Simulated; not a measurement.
# Ga4CaBaO8, r2SCAN: a self-consistent calculation at fixed positions

Program: an electronic-structure code (development build), plane waves with its own PAW datasets. The cell is a slab in vacuum. It was generated, and needn't be a real material.

## Input

Lengths are in Å, energies in eV and positions fractional. Keys for the starting density, mixing and convergence are left out.

```yaml
crystal:
  lattice:
    - [9.841434, 0.0, 0.0]
    - [1.633799, -6.68933, 0.0]
    - [0.0, 0.0, 19.37719071]
  atoms:
    - { symbol: Ga, position: [0.068882, 0.032814, 0.55999519] }
    - { symbol: Ga, position: [0.364748, 0.784263, 0.48905734] }
    - { symbol: Ga, position: [0.573633, 0.38244, 0.54160357] }
    - { symbol: Ga, position: [0.878571, 0.383867, 0.52508281] }
    - { symbol: Ca, position: [0.218419, 0.436165, 0.51376673] }
    - { symbol: Ba, position: [0.720331, 0.871701, 0.53359806] }
    - { symbol: O, position: [0.227697, 0.060397, 0.51376536] }
    - { symbol: O, position: [0.524399, 0.80566, 0.43943289] }
    - { symbol: O, position: [0.738959, 0.476578, 0.48358686] }
    - { symbol: O, position: [0.002727, 0.468306, 0.45655016] }
    - { symbol: O, position: [0.289872, 0.617678, 0.43866008] }
    - { symbol: O, position: [0.47691, 0.266363, 0.48583559] }
    - { symbol: O, position: [0.923456, 0.055895, 0.52476781] }
    - { symbol: O, position: [0.467924, 0.648909, 0.56133992] }
kpoints:
  mp_grid: { grid: [2, 3, 1], shift: [0.5, 0.0, 0.0] }
magnetization:
  spin_polarized: false
scf:
  occupations: { method: fermi_dirac, width: 0.0104 }
  lower_state_search: "off"
hamiltonian:
  pseudopotentials: { kind: paw }
  xc: r2scan
efield:
  axis: 3
  dipole_correction: true
  amplitude: 0.126
basis:
  ecutwfc: 500
```

## Result

- Free energy: -27487.7533 eV per cell, -1963.4109 eV per atom (its zero depends on the PAW datasets)
- Energy extrapolated to zero smearing: -27487.7467 eV per cell
- Valence electrons: 120
- k-points at the start of the run: 3
- Spin: not polarised

Electrons near each atom are the smooth valence density's integral over a sphere (radii in Å: Ga 1.40, Ca 1.40, Ba 1.40, O 0.95). The spheres may overlap, only waves up to 11 Å⁻¹ are summed, and the values aren't ionic charges.

| Atom | Electrons |
|---|---|
| Ga 1 | 13.43 |
| Ga 2 | 13.01 |
| Ga 3 | 12.59 |
| Ga 4 | 13.21 |
| Ca 5 | 8.50 |
| Ba 6 | 7.28 |
| O 7 | 5.59 |
| O 8 | 5.44 |
| O 9 | 5.74 |
| O 10 | 5.45 |
| O 11 | 5.58 |
| O 12 | 5.54 |
| O 13 | 5.85 |
| O 14 | 5.66 |

Long-wave Fourier components of the smooth valence density, as the integral over the cell of the density times exp(-iG·r), in electrons:

| h k l | d, Å | Re | Im |
|---|---|---|---|
| 0 0 1 | 19.377 | -115 | 8.01 |
| 0 0 2 | 9.689 | 101 | -14.7 |
| 1 0 0 | 9.560 | -6.46 | -5.25 |
| 1 0 1 | 8.574 | 2.95 | 8.26 |
| 1 0 -1 | 8.574 | 9.32 | 1.55 |
| 1 0 2 | 6.805 | 0.71 | -10.1 |
| 1 0 -2 | 6.805 | -11.2 | 2.18 |
| 0 1 0 | 6.689 | -13.1 | -2.40 |
| 0 0 3 | 6.459 | -81.7 | 19.4 |
| 0 1 1 | 6.323 | 18.3 | 6.94 |
| 0 1 -1 | 6.323 | 7.47 | -0.98 |
| 1 1 0 | 6.218 | 21.6 | -25.5 |
| 1 1 1 | 5.920 | -17.8 | 31.5 |
| 1 1 -1 | 5.920 | -22.7 | 17.4 |

This state isn't known to be the ground state.
